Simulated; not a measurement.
# Cs, a composed functional: a self-consistent calculation at fixed positions

Program: an electronic-structure code (development build), plane waves with its own PAW datasets. The cell matches entry 9012722 of the Crystallography Open Database, at 1.009 times its volume per atom.

## Input

Lengths are in Å, energies in eV and positions fractional. Keys for the starting density, mixing and convergence are left out.

```yaml
crystal:
  lattice:
    - [0.0, 3.2423556, 3.2423556]
    - [3.2423556, 0.0, 3.2423556]
    - [3.2423556, 3.2423556, 0.0]
  atoms:
    - { symbol: Cs, position: [0.0, 0.0, 0.0] }
kpoints:
  mp_grid: { grid: [5, 5, 5], shift: [0.0, 0.0, 0.0] }
magnetization:
  spin_polarized: false
scf:
  occupations: { method: gaussian, width: 0.0175 }
  lower_state_search: "off"
hamiltonian:
  pseudopotentials: { kind: paw }
  xc: { exchange: { slater: 0.31, b88: 0.69 }, correlation: lda }
basis:
  ecutwfc: 420
```

## Result

- Free energy: -5678.7710 eV per cell, -5678.7710 eV per atom (its zero depends on the PAW datasets)
- Energy extrapolated to zero smearing: -5678.7705 eV per cell
- Valence electrons: 9
- k-points at the start of the run: 10
- Spin: not polarised

Electrons near each atom are the smooth valence density's integral over a sphere (radii in Å: Cs 1.40). The spheres may overlap, only waves up to 11 Å⁻¹ are summed, and the values aren't ionic charges.

| Atom | Electrons |
|---|---|
| Cs 1 | 6.68 |

Long-wave Fourier components of the smooth valence density, as its integral over the cell times exp(-iG·r), in electrons:

| h k l | d, Å | Re | Im |
|---|---|---|---|
| 0 1 0 | 3.744 | 4.25 | 0.00 |
| 1 0 0 | 3.744 | 4.25 | 0.00 |
| 0 0 1 | 3.744 | 4.25 | 0.00 |
| 1 1 1 | 3.744 | 4.25 | 0.00 |
| 0 1 1 | 3.242 | 3.47 | 0.00 |
| 1 0 1 | 3.242 | 3.47 | 0.00 |
| 1 1 0 | 3.242 | 3.47 | 0.00 |
| 1 -1 0 | 2.293 | 1.37 | 0.00 |
| 0 1 -1 | 2.293 | 1.37 | 0.00 |
| 1 0 -1 | 2.293 | 1.37 | 0.00 |
| 1 2 1 | 2.293 | 1.37 | 0.00 |
| 2 1 1 | 2.293 | 1.37 | 0.00 |
| 1 1 2 | 2.293 | 1.37 | 0.00 |
| 0 2 1 | 1.955 | 0.53 | 0.00 |

This state isn't known to be the ground state.
